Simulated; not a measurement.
# Be4Se8As4, a composed functional: a self-consistent calculation at fixed positions

Program: an electronic-structure code (development build), plane waves with its own PAW datasets. The cell is disordered. It was generated, and needn't be a real material.

## Input

Lengths are in Å, energies in eV and positions fractional. Keys for the starting density, mixing and convergence are left out.

```yaml
crystal:
  lattice:
    - [6.356231, -1.00454, 0.881694]
    - [-0.677272, 6.377609, -0.120391]
    - [0.713753, -0.861176, 9.237989]
  atoms:
    - { symbol: Be, position: [0.839778, 0.080794, 0.312074] }
    - { symbol: Se, position: [0.598621, 0.90171, 0.612513] }
    - { symbol: Se, position: [0.27763, 0.220353, 0.328111] }
    - { symbol: Se, position: [0.441372, 0.370459, 0.030725] }
    - { symbol: Be, position: [0.852281, 0.208796, 0.027318] }
    - { symbol: As, position: [0.655696, 0.57524, 0.365632] }
    - { symbol: As, position: [0.43817, 0.287569, 0.60631] }
    - { symbol: Se, position: [0.311203, 0.802315, 0.399016] }
    - { symbol: Se, position: [0.182626, 0.502486, 0.851426] }
    - { symbol: Se, position: [0.076979, 0.571055, 0.172153] }
    - { symbol: Se, position: [0.770199, 0.773967, 0.08021] }
    - { symbol: Be, position: [0.9723, 0.1463, 0.698785] }
    - { symbol: As, position: [0.71683, 0.607585, 0.779922] }
    - { symbol: Se, position: [0.951649, 0.434809, 0.506818] }
    - { symbol: As, position: [0.474462, 0.923151, 0.938407] }
    - { symbol: Be, position: [0.149009, 0.83059, 0.700312] }
kpoints:
  mp_grid: { grid: [3, 3, 2], shift: [0.5, 0.5, 0.5] }
magnetization:
  spin_polarized: false
scf:
  occupations: { method: cold, width: 0.0165 }
  lower_state_search: "off"
hamiltonian:
  pseudopotentials: { kind: paw }
  xc: { exchange: { rpbe: 0.27, b88: 0.73 }, correlation: pbe }
basis:
  ecutwfc: 420
```

## Result

- Free energy: -63655.9361 eV per cell, -3978.4960 eV per atom (its zero depends on the PAW datasets)
- Energy extrapolated to zero smearing: -63655.9357 eV per cell
- Valence electrons: 196
- k-points at the start of the run: 9
- Spin: not polarised

Electrons near each atom are the smooth valence density's integral over a sphere (radii in Å: Be 1.31, Se 1.40, As 1.40). The spheres may overlap, only waves up to 11 Å⁻¹ are summed, and the values aren't ionic charges.

| Atom | Electrons |
|---|---|
| Be 1 | 1.08 |
| Se 2 | 14.77 |
| Se 3 | 14.71 |
| Se 4 | 14.71 |
| Be 5 | 1.12 |
| As 6 | 13.58 |
| As 7 | 13.62 |
| Se 8 | 14.72 |
| Se 9 | 14.79 |
| Se 10 | 14.72 |
| Se 11 | 14.74 |
| Be 12 | 1.19 |
| As 13 | 13.65 |
| Se 14 | 14.79 |
| As 15 | 13.59 |
| Be 16 | 1.20 |

Long-wave Fourier components of the smooth valence density, as its integral over the cell times exp(-iG·r), in electrons:

| h k l | d, Å | Re | Im |
|---|---|---|---|
| 0 0 1 | 9.050 | -6.51 | -4.49 |
| 0 1 0 | 6.182 | -39.7 | 18.0 |
| 1 0 0 | 6.144 | -30.8 | -7.25 |
| 1 0 1 | 5.639 | -13.5 | -13.5 |
| 0 1 -1 | 5.265 | -5.92 | 8.34 |
| 1 -1 0 | 5.001 | 3.37 | -0.87 |
| 0 1 1 | 4.958 | -2.36 | 16.0 |
| 1 -1 1 | 4.843 | -0.39 | 0.56 |
| 1 0 -1 | 4.665 | 13.7 | 15.0 |
| 0 0 2 | 4.525 | 17.2 | 7.30 |
| 1 0 2 | 4.054 | 10.5 | -0.07 |
| 1 -1 -1 | 4.024 | 24.7 | 12.8 |
| 1 1 0 | 3.912 | -56.6 | 2.38 |
| 1 -1 2 | 3.787 | -14.8 | -2.04 |

This state isn't known to be the ground state.
